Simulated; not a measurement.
# Fe2Si4S8, PBE: a self-consistent calculation at fixed positions

Program: an electronic-structure code (development build), plane waves with its own PAW datasets. The cell is a known structure type with other elements put in, then strained and with its atoms displaced. It was generated, and needn't be a real material.

## Input

Lengths are in Å, energies in eV and positions fractional. Keys for the starting density, mixing and convergence are left out.

```yaml
crystal:
  lattice:
    - [-0.156204, 4.956325, 4.853349]
    - [4.718718, -0.175771, 4.872917]
    - [4.709476, 4.966651, -0.16653]
  atoms:
    - { symbol: Fe, position: [0.988371, 0.986968, 0.00533] }
    - { symbol: Fe, position: [0.251817, 0.244444, 0.240679] }
    - { symbol: Si, position: [0.640571, 0.601075, 0.635933] }
    - { symbol: Si, position: [0.116466, 0.627176, 0.643454] }
    - { symbol: Si, position: [0.606586, 0.637391, 0.131983] }
    - { symbol: Si, position: [0.629571, 0.123787, 0.625663] }
    - { symbol: S, position: [0.388187, 0.392519, 0.384427] }
    - { symbol: S, position: [0.392429, 0.876247, 0.867035] }
    - { symbol: S, position: [0.395279, 0.374947, 0.845523] }
    - { symbol: S, position: [0.849234, 0.398613, 0.877411] }
    - { symbol: S, position: [0.847929, 0.391021, 0.383757] }
    - { symbol: S, position: [0.86631, 0.875498, 0.863604] }
    - { symbol: S, position: [0.373529, 0.852042, 0.390889] }
    - { symbol: S, position: [0.864882, 0.868918, 0.405126] }
kpoints:
  mp_grid: { grid: [3, 3, 3], shift: [0.0, 0.5, 0.0] }
magnetization:
  spin_polarized: false
scf:
  occupations: { method: fermi_dirac }
  lower_state_search: "off"
hamiltonian:
  pseudopotentials: { kind: paw }
  xc: pbe
basis:
  ecutwfc: 420
```

## Result

- Free energy: -18723.4134 eV per cell, -1337.3867 eV per atom (its zero depends on the PAW datasets)
- Energy extrapolated to zero smearing: -18723.2469 eV per cell
- Valence electrons: 96
- k-points at the start of the run: 14
- Spin: not polarised

Electrons near each atom are the smooth valence density's integral over a sphere (radii in Å: Fe 1.40, Si 1.40, S 1.32). The spheres may overlap, only waves up to 11 Å⁻¹ are summed, and the values aren't ionic charges.

| Atom | Electrons |
|---|---|
| Fe 1 | 15.92 |
| Fe 2 | 15.70 |
| Si 3 | 3.65 |
| Si 4 | 3.51 |
| Si 5 | 3.56 |
| Si 6 | 3.63 |
| S 7 | 5.47 |
| S 8 | 5.43 |
| S 9 | 5.54 |
| S 10 | 5.47 |
| S 11 | 5.51 |
| S 12 | 5.66 |
| S 13 | 5.48 |
| S 14 | 5.47 |

Long-wave Fourier components of the smooth valence density, as its integral over the cell times exp(-iG·r), in electrons:

| h k l | d, Å | Re | Im |
|---|---|---|---|
| 0 1 0 | 5.760 | 9.27 | -7.65 |
| 0 0 1 | 5.749 | 9.38 | -8.45 |
| 1 0 0 | 5.740 | 7.90 | -6.93 |
| 1 1 1 | 5.497 | 6.91 | 10.4 |
| 1 0 1 | 5.045 | -0.74 | -0.13 |
| 1 1 0 | 4.942 | 1.26 | 1.77 |
| 0 1 1 | 4.788 | 0.77 | -0.54 |
| 0 1 -1 | 3.599 | 25.2 | 0.40 |
| 1 -1 0 | 3.534 | 25.1 | -1.98 |
| 1 0 -1 | 3.494 | 25.0 | 0.65 |
| 2 1 1 | 3.465 | 24.6 | 4.43 |
| 1 1 2 | 3.415 | 24.7 | 2.78 |
| 1 2 1 | 3.387 | 24.4 | 3.62 |
| 1 -1 1 | 3.075 | 13.3 | -13.1 |

This state isn't known to be the ground state.
